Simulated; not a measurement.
# S4HgIn2, a composed functional: a self-consistent calculation at fixed positions

Program: an electronic-structure code (development build), plane waves with its own PAW datasets. The cell is a known structure type with other elements put in, at an estimated volume. It was generated, and needn't be a real material.

## Input

Lengths are in Å, energies in eV and positions fractional. Keys for the starting density, mixing and convergence are left out.

```yaml
crystal:
  lattice:
    - [0.0, 5.541061, 0.0]
    - [5.541061, 0.0, 0.0]
    - [2.770531, 2.770531, -5.671801]
  atoms:
    - { symbol: S, position: [0.367, 0.407, 0.726] }
    - { symbol: S, position: [0.593, 0.093, 0.274] }
    - { symbol: S, position: [0.907, 0.867, 0.726] }
    - { symbol: S, position: [0.133, 0.633, 0.274] }
    - { symbol: Hg, position: [0.0, 0.0, 0.0] }
    - { symbol: In, position: [0.75, 0.25, 0.5] }
    - { symbol: In, position: [0.5, 0.5, 0.0] }
kpoints:
  mp_grid: { grid: [4, 4, 3], shift: [0.0, 0.0, 0.5] }
magnetization:
  spin_polarized: false
scf:
  occupations: { method: fermi_dirac }
  lower_state_search: "off"
hamiltonian:
  pseudopotentials: { kind: paw }
  xc: { exchange: r2scan, correlation: pbe }
basis:
  ecutwfc: 500
```

## Result

- Free energy: -28677.0221 eV per cell, -4096.7174 eV per atom (its zero depends on the PAW datasets)
- Energy extrapolated to zero smearing: -28677.0221 eV per cell
- Valence electrons: 70
- k-points at the start of the run: 26
- Spin: not polarised

Electrons near each atom are the smooth valence density's integral over a sphere (radii in Å: S 1.32, Hg 1.40, In 1.40). The spheres may overlap, only waves up to 11 Å⁻¹ are summed, and the values aren't ionic charges.

| Atom | Electrons |
|---|---|
| S 1 | 5.38 |
| S 2 | 5.38 |
| S 3 | 5.38 |
| S 4 | 5.38 |
| Hg 5 | 18.65 |
| In 6 | 11.48 |
| In 7 | 11.42 |

Long-wave Fourier components of the smooth valence density, as the integral over the cell of the density times exp(-iG·r), in electrons:

| h k l | d, Å | Re | Im |
|---|---|---|---|
| 0 0 1 | 5.672 | 14.3 | 0.00 |
| 0 1 0 | 4.979 | 6.32 | -8.44 |
| 0 1 1 | 4.979 | 6.32 | 8.44 |
| 1 0 0 | 4.979 | 6.32 | 8.44 |
| 1 0 1 | 4.979 | 6.32 | -8.44 |
| 1 1 1 | 3.918 | 14.6 | 0.00 |
| 1 -1 0 | 3.918 | 14.6 | 0.00 |
| 1 1 0 | 3.224 | 29.2 | 11.7 |
| 1 1 2 | 3.224 | 29.2 | -11.7 |
| 1 -1 1 | 3.224 | 29.2 | 11.7 |
| 1 -1 -1 | 3.224 | 29.2 | -11.7 |
| 0 1 2 | 3.123 | 5.18 | -8.38 |
| 0 1 -1 | 3.123 | 5.18 | 8.38 |
| 1 0 2 | 3.123 | 5.18 | 8.38 |

This state isn't known to be the ground state.
